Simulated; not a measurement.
# Pb2I2F8PtK2, a composed functional: a self-consistent calculation at fixed positions

Program: an electronic-structure code (development build), plane waves with its own PAW datasets. The cell is a stack of two films. It was generated, and needn't be a real material.

## Input

Lengths are in Å, energies in eV and positions fractional. Keys for the starting density, mixing and convergence are left out.

```yaml
crystal:
  lattice:
    - [4.324378, 0.008673, 0.008758]
    - [0.014225, 7.069851, 0.014104]
    - [0.019653, 0.019298, 9.710837]
  atoms:
    - { symbol: Pb, position: [0.895685, 0.403324, 0.389537] }
    - { symbol: Pb, position: [0.332604, 0.097077, 0.128927] }
    - { symbol: I, position: [0.880847, 0.928876, 0.371097] }
    - { symbol: I, position: [0.391945, 0.627062, 0.115326] }
    - { symbol: F, position: [0.872521, 0.279794, 0.113652] }
    - { symbol: F, position: [0.323186, 0.283497, 0.381291] }
    - { symbol: F, position: [0.927558, 0.619735, 0.680934] }
    - { symbol: F, position: [0.999265, 0.883063, 0.90254] }
    - { symbol: F, position: [0.926117, 0.346444, 0.914053] }
    - { symbol: F, position: [0.429196, 0.150763, 0.872877] }
    - { symbol: F, position: [0.478035, 0.413051, 0.62981] }
    - { symbol: F, position: [0.444995, 0.845227, 0.621022] }
    - { symbol: Pt, position: [0.698894, 0.615182, 0.56181] }
    - { symbol: K, position: [0.494562, 0.611489, 0.851103] }
    - { symbol: K, position: [0.997125, 0.117853, 0.704492] }
kpoints:
  mp_grid: { grid: [4, 3, 2], shift: [0.0, 0.0, 0.0] }
magnetization:
  spin_polarized: false
scf:
  occupations: { method: gaussian, width: 0.135 }
  lower_state_search: "off"
hamiltonian:
  pseudopotentials: { kind: paw }
  xc: { exchange: r2scan, correlation: pbe }
basis:
  ecutwfc: 500
```

## Result

- Free energy: -60983.2347 eV per cell, -4065.5490 eV per atom (its zero depends on the PAW datasets)
- Energy extrapolated to zero smearing: -60983.1779 eV per cell
- Valence electrons: 154
- k-points at the start of the run: 14
- Spin: not polarised

Electrons near each atom are the smooth valence density's integral over a sphere (radii in Å: Pb 1.40, I 1.40, F 0.96, Pt 1.40, K 1.40). The spheres may overlap, only waves up to 11 Å⁻¹ are summed, and the values aren't ionic charges.

| Atom | Electrons |
|---|---|
| Pb 1 | 12.08 |
| Pb 2 | 11.68 |
| I 3 | 15.07 |
| I 4 | 15.09 |
| F 5 | 6.64 |
| F 6 | 6.77 |
| F 7 | 7.30 |
| F 8 | 6.64 |
| F 9 | 6.58 |
| F 10 | 6.63 |
| F 11 | 6.80 |
| F 12 | 6.72 |
| Pt 13 | 18.86 |
| K 14 | 7.99 |
| K 15 | 7.85 |

Long-wave Fourier components of the smooth valence density, as its integral over the cell times exp(-iG·r), in electrons:

| h k l | d, Å | Re | Im |
|---|---|---|---|
| 0 0 1 | 9.711 | -8.91 | 0.65 |
| 0 1 0 | 7.070 | -13.4 | 1.06 |
| 0 1 1 | 5.726 | -0.70 | -17.1 |
| 0 1 -1 | 5.705 | 19.3 | -2.21 |
| 0 0 2 | 4.855 | 7.06 | -6.34 |
| 1 0 0 | 4.324 | -0.69 | 9.81 |
| 0 1 2 | 4.010 | 4.06 | 18.5 |
| 0 1 -2 | 3.995 | -24.1 | -10.0 |
| 1 0 1 | 3.956 | -13.3 | -28.4 |
| 1 0 -1 | 3.944 | -0.05 | -20.1 |
| 1 1 0 | 3.696 | 4.05 | -22.3 |
| 1 -1 0 | 3.682 | 21.1 | -2.16 |
| 0 2 0 | 3.535 | 2.66 | -10.5 |
| 1 1 1 | 3.460 | 20.8 | -1.14 |

This state isn't known to be the ground state.
